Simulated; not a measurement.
# Zn2P2Ca, a composed functional: a self-consistent calculation at fixed positions

Program: an electronic-structure code (development build), plane waves with its own PAW datasets. The cell is strained, with displaced atoms. It was generated, and needn't be a real material.

## Input

Lengths are in Å, energies in eV and positions fractional. Keys for the starting density, mixing and convergence are left out.

```yaml
crystal:
  lattice:
    - [2.081385, 3.504375, -0.019154]
    - [-2.080762, 3.504016, -0.020194]
    - [0.001761, -0.03846, 7.040014]
  atoms:
    - { symbol: Zn, position: [0.362183, 0.290006, 0.625981] }
    - { symbol: Zn, position: [0.632778, 0.658134, 0.379838] }
    - { symbol: P, position: [0.334654, 0.372732, 0.241254] }
    - { symbol: P, position: [0.672531, 0.736112, 0.723366] }
    - { symbol: Ca, position: [0.0656, 0.001218, 0.981395] }
kpoints:
  mp_grid: { grid: [3, 3, 2], shift: [0, 0, 0] }
magnetization:
  spin_polarized: false
scf:
  occupations: { method: fermi_dirac }
hamiltonian:
  pseudopotentials: { kind: paw }
  xc:
    exchange: hjs_pbesol
    correlation: pbesol
    exx: { coeff: 0.207, omega: 0.158 }
basis:
  ecutwfc: 420
```

## Result

The hybrid ran on the mesh above. Its free energy and density were then corrected to a 5×5×3 mesh, by adding the change that a PBEsol run showed between the two meshes.

- Free energy: -9871.2193 eV per cell, -1974.2439 eV per atom (its zero depends on the PAW datasets)
- Valence electrons: 44
- k-points at the start of the run: 10
- Spin: not polarised

Electrons near each atom are the smooth valence density's integral over a sphere (radii in Å: Zn 1.40, P 1.39, Ca 1.40). The spheres may overlap, only waves up to 11 Å⁻¹ are summed, and the values aren't ionic charges.

| Atom | Electrons |
|---|---|
| Zn 1 | 11.39 |
| Zn 2 | 11.30 |
| P 3 | 4.56 |
| P 4 | 4.76 |
| Ca 5 | 8.41 |

Long-wave Fourier components of the smooth valence density, as its integral over the cell times exp(-iG·r), in electrons:

| h k l | d, Å | Re | Im |
|---|---|---|---|
| 0 0 1 | 7.040 | -7.70 | 1.18 |
| 1 0 0 | 3.579 | -8.77 | -2.69 |
| 0 1 0 | 3.578 | -2.86 | -0.46 |
| 0 0 2 | 3.520 | 1.73 | 0.37 |
| 1 1 0 | 3.504 | -4.50 | -2.86 |
| 0 1 -1 | 3.198 | 3.30 | -3.57 |
| 1 0 -1 | 3.197 | 7.83 | -3.48 |
| 1 0 1 | 3.184 | 19.4 | -2.12 |
| 0 1 1 | 3.182 | 18.1 | 3.82 |
| 1 1 -1 | 3.151 | 18.0 | 1.65 |
| 1 1 1 | 3.123 | 3.07 | -3.47 |
| 0 1 -2 | 2.517 | 18.6 | 1.22 |
| 1 0 -2 | 2.516 | 15.8 | -2.49 |
| 1 0 2 | 2.503 | -5.69 | -0.35 |

This state isn't known to be the ground state.
